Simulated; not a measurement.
# H12Cl, PBE: a self-consistent calculation at fixed positions

Program: an electronic-structure code (development build), plane waves with its own PAW datasets. The cell is strained, with displaced atoms. It was generated, and needn't be a real material.

## Input

Lengths are in Å, energies in eV and positions fractional. Keys for the starting density, mixing and convergence are left out.

```yaml
crystal:
  lattice:
    - [-0.046819, 2.726312, 2.687948]
    - [2.685745, -0.021179, 2.662308]
    - [2.696585, 2.711511, -0.032018]
  atoms:
    - { symbol: H, position: [0.005091, 0.991428, 0.326999] }
    - { symbol: H, position: [0.328909, 0.675481, 0.005208] }
    - { symbol: H, position: [0.003216, 0.986381, 0.661914] }
    - { symbol: H, position: [0.666934, 0.330766, 0.986726] }
    - { symbol: H, position: [0.319989, 0.99766, 0.994673] }
    - { symbol: H, position: [0.996167, 0.332893, 0.682143] }
    - { symbol: H, position: [0.652154, 0.019765, 0.004303] }
    - { symbol: H, position: [0.981783, 0.655297, 0.352482] }
    - { symbol: H, position: [0.333696, 0.99938, 0.667831] }
    - { symbol: H, position: [0.002147, 0.332588, 0.986511] }
    - { symbol: H, position: [0.674359, 0.984278, 0.333202] }
    - { symbol: H, position: [0.993966, 0.675321, 0.99687] }
    - { symbol: Cl, position: [0.017786, 0.98609, 0.007536] }
kpoints:
  mp_grid: { grid: [6, 6, 6], shift: [0.0, 0.5, 0.0] }
magnetization:
  spin_polarized: false
scf:
  occupations: { method: fermi_dirac }
  lower_state_search: "off"
hamiltonian:
  pseudopotentials: { kind: paw }
  xc: pbe
basis:
  ecutwfc: 420
```

## Result

- Free energy: -1235.8298 eV per cell, -95.0638 eV per atom (its zero depends on the PAW datasets)
- Energy extrapolated to zero smearing: -1235.8144 eV per cell
- Valence electrons: 19
- k-points at the start of the run: 108
- Spin: not polarised

Electrons near each atom are the smooth valence density's integral over a sphere (radii in Å: H 0.66, Cl 1.28). The spheres may overlap, only waves up to 11 Å⁻¹ are summed, and the values aren't ionic charges.

| Atom | Electrons |
|---|---|
| H 1 | 1.05 |
| H 2 | 1.06 |
| H 3 | 0.88 |
| H 4 | 0.90 |
| H 5 | 1.15 |
| H 6 | 0.96 |
| H 7 | 0.89 |
| H 8 | 0.95 |
| H 9 | 0.97 |
| H 10 | 1.02 |
| H 11 | 0.94 |
| H 12 | 1.01 |
| Cl 13 | 10.67 |

Long-wave Fourier components of the smooth valence density, as its integral over the cell times exp(-iG·r), in electrons:

| h k l | d, Å | Re | Im |
|---|---|---|---|
| 1 0 0 | 3.165 | 5.80 | -0.41 |
| 0 0 1 | 3.142 | 5.71 | -0.03 |
| 0 1 0 | 3.125 | 5.64 | 0.41 |
| 1 1 1 | 3.092 | 5.75 | -0.32 |
| 1 0 1 | 2.729 | 3.10 | -0.57 |
| 0 1 1 | 2.714 | 3.32 | -0.12 |
| 1 1 0 | 2.691 | 3.03 | -0.15 |
| 1 -1 0 | 1.937 | 0.09 | -0.49 |
| 1 0 -1 | 1.931 | 0.10 | -0.23 |
| 0 1 -1 | 1.919 | 0.10 | 0.11 |
| 2 1 1 | 1.914 | -0.07 | -0.39 |
| 1 1 2 | 1.912 | 0.26 | -0.23 |
| 1 2 1 | 1.891 | 0.07 | -0.03 |
| 1 -1 -1 | 1.651 | -0.45 | -0.01 |

This state isn't known to be the ground state.
